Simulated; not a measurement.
# BrBiS2, revPBE: a self-consistent calculation at fixed positions

Program: an electronic-structure code (development build), plane waves with its own PAW datasets. The cell is a known structure type with other elements put in, at an estimated volume. It was generated, and needn't be a real material.

## Input

Lengths are in Å, energies in eV and positions fractional. Keys for the starting density, mixing and convergence are left out.

```yaml
crystal:
  lattice:
    - [2.045805, 3.543433, 0.0]
    - [-2.045805, 3.543433, 0.0]
    - [0.0, -2.362289, 7.268482]
  atoms:
    - { symbol: Br, position: [0.5, 0.5, 0.5] }
    - { symbol: Bi, position: [0.0, 0.0, 0.0] }
    - { symbol: S, position: [0.2624, 0.2624, 0.7872] }
    - { symbol: S, position: [0.7376, 0.7376, 0.2128] }
kpoints:
  mp_grid: { grid: [5, 5, 3], shift: [0.5, 0.5, 0.5] }
magnetization:
  spin_polarized: false
scf:
  occupations: { method: fermi_dirac }
  lower_state_search: "off"
hamiltonian:
  pseudopotentials: { kind: paw }
  xc: revpbe
basis:
  ecutwfc: 420
```

## Result

- Free energy: -17003.9590 eV per cell, -4250.9897 eV per atom (its zero depends on the PAW datasets)
- Energy extrapolated to zero smearing: -17003.8888 eV per cell
- Valence electrons: 34
- k-points at the start of the run: 24
- Spin: not polarised

Electrons near each atom are the smooth valence density's integral over a sphere (radii in Å: Br 1.40, Bi 1.40, S 1.32). The spheres may overlap, only waves up to 11 Å⁻¹ are summed, and the values aren't ionic charges.

| Atom | Electrons |
|---|---|
| Br 1 | 5.84 |
| Bi 2 | 12.63 |
| S 3 | 5.09 |
| S 4 | 5.09 |

Long-wave Fourier components of the smooth valence density, as its integral over the cell times exp(-iG·r), in electrons:

| h k l | d, Å | Re | Im |
|---|---|---|---|
| 0 0 1 | 7.269 | 9.39 | 0.00 |
| 0 0 2 | 3.634 | 7.18 | 0.00 |
| 0 1 0 | 3.498 | 4.92 | 0.00 |
| 1 1 -1 | 3.498 | 4.92 | 0.00 |
| 1 0 0 | 3.498 | 4.92 | 0.00 |
| 0 1 -1 | 3.370 | 6.03 | 0.00 |
| 1 1 0 | 3.370 | 6.04 | 0.00 |
| 1 0 -1 | 3.370 | 6.03 | 0.00 |
| 0 1 1 | 2.971 | 15.3 | 0.00 |
| 1 0 1 | 2.971 | 15.3 | 0.00 |
| 1 1 -2 | 2.971 | 15.3 | 0.00 |
| 0 1 -2 | 2.750 | 3.04 | 0.00 |
| 1 0 -2 | 2.750 | 3.04 | 0.00 |
| 1 1 1 | 2.750 | 3.04 | 0.00 |

This state isn't known to be the ground state.
